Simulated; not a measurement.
# Mg8S7P, PBE: a self-consistent calculation at fixed positions

Program: an electronic-structure code (development build), plane waves with its own PAW datasets. The cell is a crystal's, with a point defect. It was generated, and needn't be a real material.

## Input

Lengths are in Å, energies in eV and positions fractional. Keys for the starting density, mixing and convergence are left out.

```yaml
crystal:
  lattice:
    - [0.0, 5.20355372, 5.20355372]
    - [5.20355372, 0.0, 5.20355372]
    - [5.20355372, 5.20355372, 0.0]
  atoms:
    - { symbol: Mg, position: [0.0, 0.0, 0.0] }
    - { symbol: Mg, position: [0.0, 0.0, 0.5] }
    - { symbol: Mg, position: [0.0, 0.5, 0.0] }
    - { symbol: Mg, position: [0.0, 0.5, 0.5] }
    - { symbol: Mg, position: [0.5, 0.0, 0.0] }
    - { symbol: Mg, position: [0.5, 0.0, 0.5] }
    - { symbol: Mg, position: [0.5, 0.5, 0.0] }
    - { symbol: Mg, position: [0.5, 0.5, 0.5] }
    - { symbol: S, position: [0.25, 0.25, 0.25] }
    - { symbol: S, position: [0.25, 0.25, 0.75] }
    - { symbol: S, position: [0.25, 0.75, 0.25] }
    - { symbol: S, position: [0.25, 0.75, 0.75] }
    - { symbol: S, position: [0.75, 0.25, 0.25] }
    - { symbol: S, position: [0.75, 0.25, 0.75] }
    - { symbol: S, position: [0.75, 0.75, 0.25] }
    - { symbol: P, position: [0.75, 0.75, 0.75], spin: 1.0 }
kpoints:
  mp_grid: { grid: [3, 3, 3], shift: [0.0, 0.0, 0.0] }
magnetization:
  spin_polarized: true
scf:
  occupations: { method: fermi_dirac }
hamiltonian:
  pseudopotentials: { kind: paw }
  xc: pbe
basis:
  ecutwfc: 420
```

## Result

- Free energy: -22480.6491 eV per cell, -1405.0406 eV per atom (its zero depends on the PAW datasets)
- Energy extrapolated to zero smearing: -22480.5704 eV per cell
- Valence electrons: 127
- k-points at the start of the run: 4
- Spin: collinear, with every site's spin moment under 0.01 μB

Electrons near each atom are the smooth valence density's integral over a sphere (radii in Å: Mg 1.40, S 1.32, P 1.39). The spheres may overlap, only waves up to 11 Å⁻¹ are summed, and the values aren't ionic charges.

| Atom | Electrons |
|---|---|
| Mg 1 | 8.95 |
| Mg 2 | 8.98 |
| Mg 3 | 8.98 |
| Mg 4 | 8.98 |
| Mg 5 | 8.98 |
| Mg 6 | 8.98 |
| Mg 7 | 8.98 |
| Mg 8 | 8.95 |
| S 9 | 5.48 |
| S 10 | 5.46 |
| S 11 | 5.46 |
| S 12 | 5.46 |
| S 13 | 5.46 |
| S 14 | 5.46 |
| S 15 | 5.46 |
| P 16 | 4.58 |

Long-wave Fourier components of the smooth valence density, as its integral over the cell times exp(-iG·r), in electrons:

| h k l | d, Å | Re | Im |
|---|---|---|---|
| 0 0 1 | 6.008 | 0.00 | -0.94 |
| 0 1 0 | 6.008 | 0.00 | -0.94 |
| 1 0 0 | 6.008 | 0.00 | -0.94 |
| 1 1 1 | 6.008 | 0.00 | 0.94 |
| 0 1 1 | 5.204 | 0.92 | 0.00 |
| 1 0 1 | 5.204 | 0.92 | 0.00 |
| 1 1 0 | 5.204 | 0.92 | 0.00 |
| 0 1 -1 | 3.679 | -0.92 | 0.00 |
| 1 0 -1 | 3.679 | -0.92 | 0.00 |
| 1 1 2 | 3.679 | -0.92 | 0.00 |
| 1 2 1 | 3.679 | -0.92 | 0.00 |
| 1 -1 0 | 3.679 | -0.92 | 0.00 |
| 2 1 1 | 3.679 | -0.92 | 0.00 |
| 0 1 2 | 3.138 | 0.00 | 0.90 |

This state isn't known to be the ground state.
